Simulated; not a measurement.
# As3In5Li4Au2, PBE: a self-consistent calculation at fixed positions

Program: an electronic-structure code (development build), plane waves with its own PAW datasets. The cell is a stack of two films. It was generated, and needn't be a real material.

## Input

Lengths are in Å, energies in eV and positions fractional. Keys for the starting density, mixing and convergence are left out.

```yaml
crystal:
  lattice:
    - [4.508822, -0.0985, 0.181978]
    - [2.169108, 3.795241, 0.081048]
    - [0.75191, -0.047431, 18.932075]
  atoms:
    - { symbol: As, position: [0.592466, 0.864393, 0.113041] }
    - { symbol: As, position: [0.947272, 0.191681, 0.280118] }
    - { symbol: As, position: [0.304248, 0.446678, 0.475848] }
    - { symbol: In, position: [0.27943, 0.519366, 0.059341] }
    - { symbol: In, position: [0.655287, 0.818627, 0.239142] }
    - { symbol: In, position: [0.896116, 0.193302, 0.42316] }
    - { symbol: In, position: [0.54754, 0.657925, 0.568419] }
    - { symbol: In, position: [0.907613, 0.974645, 0.79105] }
    - { symbol: Li, position: [0.903948, 0.978882, 0.616469] }
    - { symbol: Li, position: [0.244364, 0.302418, 0.855528] }
    - { symbol: Au, position: [0.527424, 0.659689, 0.732219] }
    - { symbol: Au, position: [0.846498, 0.967855, 0.954315] }
    - { symbol: Li, position: [0.238776, 0.291143, 0.675064] }
    - { symbol: Li, position: [0.570266, 0.663537, 0.906104] }
kpoints:
  mp_grid: { grid: [5, 5, 1], shift: [0.5, 0.5, 0.5] }
magnetization:
  spin_polarized: false
scf:
  occupations: { method: fermi_dirac }
  lower_state_search: "off"
hamiltonian:
  pseudopotentials: { kind: paw }
  xc: pbe
basis:
  ecutwfc: 420
```

## Result

- Free energy: -69676.6911 eV per cell, -4976.9065 eV per atom (its zero depends on the PAW datasets)
- Energy extrapolated to zero smearing: -69676.6101 eV per cell
- Valence electrons: 160
- k-points at the start of the run: 13
- Spin: not polarised

Electrons near each atom are the smooth valence density's integral over a sphere (radii in Å: As 1.40, In 1.40, Li 1.40, Au 1.40). The spheres may overlap, only waves up to 11 Å⁻¹ are summed, and the values aren't ionic charges.

| Atom | Electrons |
|---|---|
| As 1 | 14.09 |
| As 2 | 14.06 |
| As 3 | 14.07 |
| In 4 | 11.38 |
| In 5 | 11.57 |
| In 6 | 11.47 |
| In 7 | 11.50 |
| In 8 | 11.49 |
| Li 9 | 2.65 |
| Li 10 | 2.58 |
| Au 11 | 17.83 |
| Au 12 | 17.76 |
| Li 13 | 2.66 |
| Li 14 | 2.71 |

Long-wave Fourier components of the smooth valence density, as its integral over the cell times exp(-iG·r), in electrons:

| h k l | d, Å | Re | Im |
|---|---|---|---|
| 0 0 1 | 18.886 | 3.53 | 0.37 |
| 0 0 2 | 9.443 | 0.24 | -1.66 |
| 0 0 3 | 6.295 | -3.97 | -11.4 |
| 0 0 4 | 4.722 | 31.8 | 1.30 |
| 1 0 0 | 3.956 | -9.18 | 23.1 |
| 1 0 1 | 3.929 | 6.00 | 2.44 |
| 0 1 0 | 3.842 | 8.81 | 16.6 |
| 1 0 -1 | 3.817 | -1.28 | 20.4 |
| 1 1 0 | 3.808 | 15.6 | -0.41 |
| 1 1 1 | 3.782 | -15.0 | 36.9 |
| 0 0 5 | 3.777 | -15.1 | -1.48 |
| 0 1 -1 | 3.766 | 38.5 | 23.7 |
| 0 1 1 | 3.763 | 7.20 | 10.6 |
| 1 0 2 | 3.745 | -6.91 | 17.3 |

This state isn't known to be the ground state.
